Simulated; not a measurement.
# Cl2O2Sc2, r2SCAN: a self-consistent calculation at fixed positions

Program: an electronic-structure code (development build), plane waves with its own PAW datasets. The cell is a known structure type with other elements put in, then strained and with its atoms displaced. It was generated, and needn't be a real material.

## Input

Lengths are in Å, energies in eV and positions fractional. Keys for the starting density, mixing and convergence are left out.

```yaml
crystal:
  lattice:
    - [3.482457, 0.016408, -0.015672]
    - [0.018274, 3.839534, 0.016546]
    - [-0.038402, 0.036403, 8.361966]
  atoms:
    - { symbol: Cl, position: [0.235077, 0.247899, 0.169201] }
    - { symbol: Cl, position: [0.76951, 0.744915, 0.83698] }
    - { symbol: O, position: [0.755354, 0.744817, 0.465848] }
    - { symbol: O, position: [0.242843, 0.254755, 0.542793] }
    - { symbol: Sc, position: [0.758597, 0.243227, 0.385522] }
    - { symbol: Sc, position: [0.264696, 0.766195, 0.601967] }
kpoints:
  mp_grid: { grid: [5, 5, 2], shift: [0.0, 0.5, 0.5] }
magnetization:
  spin_polarized: false
scf:
  occupations: { method: gaussian, width: 0.1931 }
  lower_state_search: "off"
hamiltonian:
  pseudopotentials: { kind: paw }
  xc: r2scan
basis:
  ecutwfc: 500
```

## Result

- Free energy: -7599.4926 eV per cell, -1266.5821 eV per atom (its zero depends on the PAW datasets)
- Energy extrapolated to zero smearing: -7599.4926 eV per cell
- Valence electrons: 48
- k-points at the start of the run: 25
- Spin: not polarised

Electrons near each atom are the smooth valence density's integral over a sphere (radii in Å: Cl 1.28, O 0.95, Sc 1.40). The spheres may overlap, only waves up to 11 Å⁻¹ are summed, and the values aren't ionic charges.

| Atom | Electrons |
|---|---|
| Cl 1 | 6.25 |
| Cl 2 | 6.23 |
| O 3 | 5.85 |
| O 4 | 5.84 |
| Sc 5 | 9.92 |
| Sc 6 | 10.11 |

Long-wave Fourier components of the smooth valence density, as its integral over the cell times exp(-iG·r), in electrons:

| h k l | d, Å | Re | Im |
|---|---|---|---|
| 0 0 1 | 8.361 | -20.2 | -0.35 |
| 0 0 2 | 4.181 | 7.70 | -0.01 |
| 0 1 0 | 3.839 | 0.67 | -0.03 |
| 0 1 1 | 3.501 | -14.3 | -0.17 |
| 1 0 0 | 3.482 | 1.05 | 0.01 |
| 0 1 -1 | 3.478 | 13.2 | -0.28 |
| 1 0 -1 | 3.225 | -3.52 | 0.89 |
| 1 0 1 | 3.204 | 4.06 | -0.10 |
| 0 1 2 | 2.840 | 2.08 | 0.94 |
| 0 1 -2 | 2.816 | -2.08 | 1.81 |
| 0 0 3 | 2.787 | -7.57 | 1.55 |
| 1 0 -2 | 2.688 | 19.9 | -1.29 |
| 1 0 2 | 2.664 | -20.0 | 0.40 |
| 1 1 0 | 2.592 | -2.81 | -1.24 |

This state isn't known to be the ground state.
